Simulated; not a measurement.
# Sb6Cd8Ca2, a composed functional: a self-consistent calculation at fixed positions

Program: an electronic-structure code (development build), plane waves with its own PAW datasets. The cell is a slab in vacuum. It was generated, and needn't be a real material.

## Input

Lengths are in Å, energies in eV and positions fractional. Keys for the starting density, mixing and convergence are left out.

```yaml
crystal:
  lattice:
    - [4.670194, 0.0, 0.0]
    - [0.042295, -24.639869, 0.0]
    - [0.0, 0.0, 20.25006323]
  atoms:
    - { symbol: Sb, position: [0.699651, 0.756638, 0.43258635] }
    - { symbol: Sb, position: [0.770877, 0.251352, 0.56834951] }
    - { symbol: Sb, position: [0.719876, 0.083811, 0.41975178] }
    - { symbol: Sb, position: [0.735557, 0.591714, 0.57141383] }
    - { symbol: Sb, position: [0.788713, 0.411348, 0.43600756] }
    - { symbol: Sb, position: [0.757788, 0.915984, 0.56853914] }
    - { symbol: Cd, position: [0.736262, 0.609999, 0.43259362] }
    - { symbol: Cd, position: [0.767968, 0.124506, 0.56437395] }
    - { symbol: Cd, position: [0.735995, 0.879405, 0.4302744] }
    - { symbol: Cd, position: [0.77049, 0.38622, 0.56844572] }
    - { symbol: Cd, position: [0.750941, 0.19589, 0.43146422] }
    - { symbol: Cd, position: [0.755913, 0.703804, 0.58024822] }
    - { symbol: Cd, position: [0.723833, 0.300961, 0.42475717] }
    - { symbol: Cd, position: [0.766671, 0.807201, 0.56925683] }
    - { symbol: Ca, position: [0.224594, 0.005357, 0.49757534] }
    - { symbol: Ca, position: [0.250273, 0.50499, 0.49749087] }
kpoints:
  mp_grid: { grid: [4, 1, 1], shift: [0.0, 0.0, 0.0] }
magnetization:
  spin_polarized: false
scf:
  occupations: { method: fermi_dirac }
  lower_state_search: "off"
hamiltonian:
  pseudopotentials: { kind: paw }
  xc: { exchange: r2scan, correlation: pbe }
efield:
  axis: 3
  dipole_correction: true
basis:
  ecutwfc: 500
```

## Result

- Free energy: -108769.0384 eV per cell, -6798.0649 eV per atom (its zero depends on the PAW datasets)
- Energy extrapolated to zero smearing: -108768.8578 eV per cell
- Valence electrons: 270
- k-points at the start of the run: 3
- Spin: not polarised

Electrons near each atom are the smooth valence density's integral over a sphere (radii in Å: Sb 1.40, Cd 1.40, Ca 1.40). The spheres may overlap, only waves up to 11 Å⁻¹ are summed, and the values aren't ionic charges.

| Atom | Electrons |
|---|---|
| Sb 1 | 12.88 |
| Sb 2 | 12.88 |
| Sb 3 | 13.00 |
| Sb 4 | 13.03 |
| Sb 5 | 13.06 |
| Sb 6 | 13.04 |
| Cd 7 | 18.56 |
| Cd 8 | 18.54 |
| Cd 9 | 18.56 |
| Cd 10 | 18.57 |
| Cd 11 | 18.69 |
| Cd 12 | 18.69 |
| Cd 13 | 18.70 |
| Cd 14 | 18.74 |
| Ca 15 | 8.21 |
| Ca 16 | 8.21 |

Long-wave Fourier components of the smooth valence density, as its integral over the cell times exp(-iG·r), in electrons:

| h k l | d, Å | Re | Im |
|---|---|---|---|
| 0 1 0 | 24.640 | 1.00 | -0.43 |
| 0 0 1 | 20.250 | -243 | -0.43 |
| 0 1 1 | 15.645 | -13.2 | -1.11 |
| 0 1 -1 | 15.645 | 11.7 | 2.57 |
| 0 2 0 | 12.320 | -37.7 | 1.64 |
| 0 2 1 | 10.525 | 31.5 | -4.01 |
| 0 2 -1 | 10.525 | 31.9 | 0.31 |
| 0 0 2 | 10.125 | 170 | 0.75 |
| 0 1 2 | 9.365 | 20.8 | 0.93 |
| 0 1 -2 | 9.365 | -20.4 | -3.89 |
| 0 3 0 | 8.213 | -6.97 | 1.19 |
| 0 2 2 | 7.822 | -15.2 | 5.69 |
| 0 2 -2 | 7.822 | -16.0 | -1.18 |
| 0 3 1 | 7.611 | 14.7 | 0.08 |

This state isn't known to be the ground state.
